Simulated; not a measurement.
# Zr4F24Cs8, r2SCAN: a self-consistent calculation at fixed positions

Program: an electronic-structure code (development build), plane waves with its own PAW datasets. The cell is disordered. It was generated, and needn't be a real material.

## Input

Lengths are in Å, energies in eV and positions fractional. Keys for the starting density, mixing and convergence are left out.

```yaml
crystal:
  lattice:
    - [10.555737, 1.101625, -0.893011]
    - [-0.7804, 9.729184, 0.144415]
    - [2.333816, -0.036986, 7.291883]
  atoms:
    - { symbol: Zr, position: [0.681862, 0.594887, 0.776672] }
    - { symbol: Zr, position: [0.309572, 0.918123, 0.662123] }
    - { symbol: Zr, position: [0.969345, 0.793235, 0.697097] }
    - { symbol: Zr, position: [0.382497, 0.114606, 0.965079] }
    - { symbol: F, position: [0.270766, 0.318614, 0.846299] }
    - { symbol: F, position: [0.847783, 0.610211, 0.498401] }
    - { symbol: F, position: [0.77987, 0.771419, 0.559815] }
    - { symbol: F, position: [0.760046, 0.310094, 0.548095] }
    - { symbol: F, position: [0.310643, 0.331925, 0.182683] }
    - { symbol: F, position: [0.849446, 0.938407, 0.340889] }
    - { symbol: F, position: [0.007163, 0.665239, 0.165911] }
    - { symbol: F, position: [0.922771, 0.53902, 0.29551] }
    - { symbol: F, position: [0.544834, 0.927126, 0.199062] }
    - { symbol: F, position: [0.688501, 0.82202, 0.912435] }
    - { symbol: F, position: [0.859404, 0.168099, 0.46848] }
    - { symbol: F, position: [0.082841, 0.555684, 0.304934] }
    - { symbol: F, position: [0.57921, 0.402303, 0.652946] }
    - { symbol: F, position: [0.574993, 0.958963, 0.800441] }
    - { symbol: F, position: [0.580327, 0.130464, 0.723242] }
    - { symbol: F, position: [0.622275, 0.832299, 0.63498] }
    - { symbol: F, position: [0.766956, 0.408609, 0.074964] }
    - { symbol: F, position: [0.018423, 0.139555, 0.483803] }
    - { symbol: F, position: [0.427653, 0.801774, 0.258744] }
    - { symbol: F, position: [0.789646, 0.114353, 0.296177] }
    - { symbol: F, position: [0.125472, 0.130496, 0.628554] }
    - { symbol: F, position: [0.138902, 0.759474, 0.869991] }
    - { symbol: F, position: [0.028384, 0.554571, 0.980818] }
    - { symbol: F, position: [0.696432, 0.970408, 0.304733] }
    - { symbol: Cs, position: [0.78403, 0.094187, 0.91888] }
    - { symbol: Cs, position: [0.342262, 0.581375, 0.974323] }
    - { symbol: Cs, position: [0.331268, 0.569316, 0.47768] }
    - { symbol: Cs, position: [0.049087, 0.287423, 0.141624] }
    - { symbol: Cs, position: [0.693173, 0.678203, 0.240145] }
    - { symbol: Cs, position: [0.985659, 0.407661, 0.664399] }
    - { symbol: Cs, position: [0.506905, 0.192376, 0.387082] }
    - { symbol: Cs, position: [0.144, 0.901544, 0.258206] }
kpoints:
  mp_grid: { grid: [2, 2, 3], shift: [0.5, 0.5, 0.0] }
magnetization:
  spin_polarized: false
scf:
  occupations: { method: fermi_dirac }
  lower_state_search: "off"
hamiltonian:
  pseudopotentials: { kind: paw }
  xc: r2scan
basis:
  ecutwfc: 500
```

## Result

- Free energy: -81667.8278 eV per cell, -2268.5508 eV per atom (its zero depends on the PAW datasets)
- Energy extrapolated to zero smearing: -81667.3555 eV per cell
- Valence electrons: 288
- k-points at the start of the run: 6
- Spin: not polarised

Electrons near each atom are the smooth valence density's integral over a sphere (radii in Å: Zr 1.40, F 0.96, Cs 1.40). The spheres may overlap, only waves up to 11 Å⁻¹ are summed, and the values aren't ionic charges.

| Atom | Electrons |
|---|---|
| Zr 1 | 9.50 |
| Zr 2 | 9.66 |
| Zr 3 | 9.58 |
| Zr 4 | 9.54 |
| F 5 | 6.66 |
| F 6 | 6.67 |
| F 7 | 6.68 |
| F 8 | 6.58 |
| F 9 | 6.67 |
| F 10 | 6.61 |
| F 11 | 6.61 |
| F 12 | 6.62 |
| F 13 | 6.60 |
| F 14 | 6.65 |
| F 15 | 6.52 |
| F 16 | 6.67 |
| F 17 | 6.62 |
| F 18 | 6.63 |
| F 19 | 6.64 |
| F 20 | 6.62 |
| F 21 | 6.62 |
| F 22 | 6.61 |
| F 23 | 6.66 |
| F 24 | 6.62 |
| F 25 | 6.61 |
| F 26 | 6.64 |
| F 27 | 6.62 |
| F 28 | 6.55 |
| Cs 29 | 6.68 |
| Cs 30 | 6.67 |
| Cs 31 | 6.68 |
| Cs 32 | 6.70 |
| Cs 33 | 6.70 |
| Cs 34 | 6.70 |
| Cs 35 | 6.68 |
| Cs 36 | 6.68 |

Long-wave Fourier components of the smooth valence density, as its integral over the cell times exp(-iG·r), in electrons:

| h k l | d, Å | Re | Im |
|---|---|---|---|
| 1 0 0 | 10.382 | 11.5 | 32.7 |
| 0 1 0 | 9.757 | 11.0 | 15.1 |
| 0 0 1 | 7.464 | -17.1 | 1.77 |
| 1 1 0 | 7.206 | -37.2 | 10.8 |
| 1 -1 0 | 7.017 | -17.3 | 4.78 |
| 1 0 1 | 6.821 | -12.5 | -42.2 |
| 0 1 -1 | 5.988 | -10.4 | -1.20 |
| 0 1 1 | 5.870 | -11.7 | 7.77 |
| 1 -1 1 | 5.594 | 12.2 | 11.3 |
| 1 1 1 | 5.587 | -10.4 | 12.4 |
| 1 0 -1 | 5.508 | -15.2 | -8.17 |
| 2 0 0 | 5.191 | -9.59 | -3.14 |
| 0 2 0 | 4.878 | -2.07 | -8.58 |
| 1 1 -1 | 4.858 | -30.5 | 9.70 |

This state isn't known to be the ground state.
